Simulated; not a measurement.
# KGd, a composed functional: a self-consistent calculation at fixed positions

Program: an electronic-structure code (development build), plane waves with its own PAW datasets. The cell is a known structure type with other elements put in, at an estimated volume. It was generated, and needn't be a real material.

## Input

Lengths are in Å, energies in eV and positions fractional. Keys for the starting density, mixing and convergence are left out.

```yaml
crystal:
  lattice:
    - [0.0, 3.031376, 3.031376]
    - [3.031376, 0.0, 3.031376]
    - [3.031376, 3.031376, 0.0]
  atoms:
    - { symbol: K, position: [0.0, 0.0, 0.0] }
    - { symbol: Gd, position: [0.5, 0.5, 0.5] }
kpoints:
  mp_grid: { grid: [5, 5, 5], shift: [0.0, 0.0, 0.0] }
magnetization:
  spin_polarized: false
scf:
  occupations: { method: fermi_dirac, width: 0.0866 }
  lower_state_search: "off"
hamiltonian:
  pseudopotentials: { kind: paw }
  xc: { exchange: slater, correlation: none }
basis:
  ecutwfc: 420
```

## Result

- Free energy: -10399.0681 eV per cell, -5199.5340 eV per atom (its zero depends on the PAW datasets)
- Energy extrapolated to zero smearing: -10398.7002 eV per cell
- Valence electrons: 27
- k-points at the start of the run: 10
- Spin: not polarised

Electrons near each atom are the smooth valence density's integral over a sphere (radii in Å: K 1.40, Gd 1.40). The spheres may overlap, only waves up to 11 Å⁻¹ are summed, and the values aren't ionic charges.

| Atom | Electrons |
|---|---|
| K 1 | 8.09 |
| Gd 2 | 15.90 |

Long-wave Fourier components of the smooth valence density, as its integral over the cell times exp(-iG·r), in electrons:

| h k l | d, Å | Re | Im |
|---|---|---|---|
| 0 0 1 | 3.500 | -6.18 | 0.00 |
| 0 1 0 | 3.500 | -6.18 | 0.00 |
| 1 0 0 | 3.500 | -6.18 | 0.00 |
| 1 1 1 | 3.500 | -6.18 | 0.00 |
| 0 1 1 | 3.031 | 15.4 | 0.00 |
| 1 0 1 | 3.031 | 15.4 | 0.00 |
| 1 1 0 | 3.031 | 15.4 | 0.00 |
| 0 1 -1 | 2.143 | 10.7 | 0.00 |
| 1 0 -1 | 2.143 | 10.7 | 0.00 |
| 1 1 2 | 2.143 | 10.7 | 0.00 |
| 1 -1 0 | 2.143 | 10.7 | 0.00 |
| 1 2 1 | 2.143 | 10.7 | 0.00 |
| 2 1 1 | 2.143 | 10.7 | 0.00 |
| 1 1 -1 | 1.828 | -3.29 | 0.00 |

This state isn't known to be the ground state.
